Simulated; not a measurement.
# Pb4O4H4I4, r2SCAN: a self-consistent calculation at fixed positions

Program: an electronic-structure code (development build), plane waves with its own PAW datasets. The cell is strained, with displaced atoms. It was generated, and needn't be a real material.

## Input

Lengths are in Å, energies in eV and positions fractional. Keys for the starting density, mixing and convergence are left out.

```yaml
crystal:
  lattice:
    - [7.893818, 0.133298, -0.138598]
    - [0.071734, 4.19948, -0.104829]
    - [-0.185504, -0.26072, 10.539699]
  atoms:
    - { symbol: Pb, position: [0.823005, 0.249435, 0.582452] }
    - { symbol: Pb, position: [0.682436, 0.757524, 0.084175] }
    - { symbol: Pb, position: [0.314978, 0.254025, 0.922733] }
    - { symbol: Pb, position: [0.18344, 0.754797, 0.417657] }
    - { symbol: O, position: [0.882719, 0.756266, 0.475619] }
    - { symbol: O, position: [0.622302, 0.243429, 0.975152] }
    - { symbol: O, position: [0.37679, 0.751941, 0.023018] }
    - { symbol: O, position: [0.118221, 0.252301, 0.526573] }
    - { symbol: H, position: [0.761137, 0.742763, 0.410182] }
    - { symbol: H, position: [0.743254, 0.247934, 0.909539] }
    - { symbol: H, position: [0.262023, 0.750557, 0.090778] }
    - { symbol: H, position: [0.241347, 0.256127, 0.589106] }
    - { symbol: I, position: [0.549357, 0.243186, 0.32445] }
    - { symbol: I, position: [0.953309, 0.74559, 0.822665] }
    - { symbol: I, position: [0.045998, 0.256216, 0.178134] }
    - { symbol: I, position: [0.452007, 0.746776, 0.676782] }
kpoints:
  mp_grid: { grid: [3, 4, 2], shift: [0.0, 0.0, 0.0] }
magnetization:
  spin_polarized: false
scf:
  occupations: { method: fermi_dirac }
  lower_state_search: "off"
hamiltonian:
  pseudopotentials: { kind: paw }
  xc: r2scan
basis:
  ecutwfc: 500
```

## Result

- Free energy: -80137.0355 eV per cell, -5008.5647 eV per atom (its zero depends on the PAW datasets)
- Energy extrapolated to zero smearing: -80137.0355 eV per cell
- Valence electrons: 152
- k-points at the start of the run: 14
- Spin: not polarised

Electrons near each atom are the smooth valence density's integral over a sphere (radii in Å: Pb 1.40, O 0.95, H 0.66, I 1.40). The spheres may overlap, only waves up to 11 Å⁻¹ are summed, and the values aren't ionic charges.

| Atom | Electrons |
|---|---|
| Pb 1 | 11.81 |
| Pb 2 | 11.79 |
| Pb 3 | 11.81 |
| Pb 4 | 11.80 |
| O 5 | 5.68 |
| O 6 | 5.65 |
| O 7 | 5.68 |
| O 8 | 5.68 |
| H 9 | 0.68 |
| H 10 | 0.63 |
| H 11 | 0.66 |
| H 12 | 0.69 |
| I 13 | 15.11 |
| I 14 | 15.11 |
| I 15 | 15.11 |
| I 16 | 15.11 |

Long-wave Fourier components of the smooth valence density, as the integral over the cell of the density times exp(-iG·r), in electrons:

| h k l | d, Å | Re | Im |
|---|---|---|---|
| 0 0 1 | 10.525 | -0.17 | -0.30 |
| 1 0 0 | 7.887 | 0.89 | -0.14 |
| 1 0 -1 | 6.417 | -8.40 | -0.51 |
| 1 0 1 | 6.211 | -7.82 | 0.19 |
| 0 0 2 | 5.263 | 10.6 | -0.31 |
| 1 0 -2 | 4.448 | -12.3 | -0.68 |
| 1 0 2 | 4.311 | 11.6 | -1.02 |
| 0 1 0 | 4.194 | 0.32 | 0.00 |
| 0 1 -1 | 3.963 | 21.2 | 0.97 |
| 2 0 0 | 3.943 | 15.0 | 0.24 |
| 0 1 1 | 3.832 | -21.5 | -1.08 |
| 1 1 0 | 3.754 | -0.70 | 0.43 |
| 2 0 -1 | 3.735 | 32.9 | -0.70 |
| 1 -1 0 | 3.654 | -1.51 | 1.38 |

This state isn't known to be the ground state.
